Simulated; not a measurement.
# Cl8, r2SCAN: a self-consistent calculation at fixed positions

Program: an electronic-structure code (development build), plane waves with its own PAW datasets. The cell is a known structure type with other elements put in, at an estimated volume, with no exact symmetry. It was generated, and needn't be a real material.

## Input

Lengths are in Å, energies in eV and positions fractional. Keys for the starting density, mixing and convergence are left out.

```yaml
crystal:
  lattice:
    - [-6.49217903, -0.15850959, 0.03729678]
    - [-0.20982181, -8.26738223, 0.10507808]
    - [-0.02677677, -0.05699142, 4.42532554]
  atoms:
    - { symbol: Cl, position: [0.995351, 0.894906, 0.126996] }
    - { symbol: Cl, position: [0.481533, 0.89413, 0.62643] }
    - { symbol: Cl, position: [0.986265, 0.60304, 0.625949] }
    - { symbol: Cl, position: [0.535049, 0.591609, 0.185532] }
    - { symbol: Cl, position: [0.998687, 0.087134, 0.872638] }
    - { symbol: Cl, position: [0.499548, 0.125991, 0.369482] }
    - { symbol: Cl, position: [0.003186, 0.402543, 0.377357] }
    - { symbol: Cl, position: [0.510556, 0.41765, 0.871704] }
kpoints:
  mp_grid: { grid: [3, 2, 4], shift: [0.5, 0.5, 0.5] }
magnetization:
  spin_polarized: false
scf:
  occupations: { method: methfessel_paxton, width: 0.0706 }
  lower_state_search: "off"
hamiltonian:
  pseudopotentials: { kind: paw }
  xc: r2scan
basis:
  ecutwfc: 500
```

## Result

- Free energy: -8668.4920 eV per cell, -1083.5615 eV per atom (its zero depends on the PAW datasets)
- Energy extrapolated to zero smearing: -8668.4920 eV per cell
- Valence electrons: 56
- k-points at the start of the run: 12
- Spin: not polarised

Electrons near each atom are the smooth valence density's integral over a sphere (radii in Å: Cl 1.28). The spheres may overlap, only waves up to 11 Å⁻¹ are summed, and the values aren't ionic charges.

| Atom | Electrons |
|---|---|
| Cl 1 | 6.32 |
| Cl 2 | 6.01 |
| Cl 3 | 6.20 |
| Cl 4 | 6.16 |
| Cl 5 | 6.32 |
| Cl 6 | 6.00 |
| Cl 7 | 6.20 |
| Cl 8 | 6.16 |

Long-wave Fourier components of the smooth valence density, as its integral over the cell times exp(-iG·r), in electrons:

| h k l | d, Å | Re | Im |
|---|---|---|---|
| 0 1 0 | 8.258 | -1.17 | 0.49 |
| 1 0 0 | 6.486 | 0.19 | 1.60 |
| 1 1 0 | 5.228 | 0.73 | -0.96 |
| 1 -1 0 | 4.982 | 1.69 | -2.85 |
| 0 0 1 | 4.424 | -1.54 | -1.01 |
| 0 2 0 | 4.129 | 11.8 | -0.11 |
| 0 1 1 | 3.941 | 1.04 | 1.01 |
| 0 1 -1 | 3.860 | 1.96 | -1.17 |
| 1 0 1 | 3.673 | 1.87 | 1.78 |
| 1 0 -1 | 3.636 | 0.43 | -0.08 |
| 1 2 0 | 3.564 | 2.18 | 1.07 |
| 1 1 1 | 3.419 | 17.0 | 0.77 |
| 1 -2 0 | 3.407 | -0.55 | -0.03 |
| 1 1 -1 | 3.337 | 15.7 | 0.35 |

This state isn't known to be the ground state.
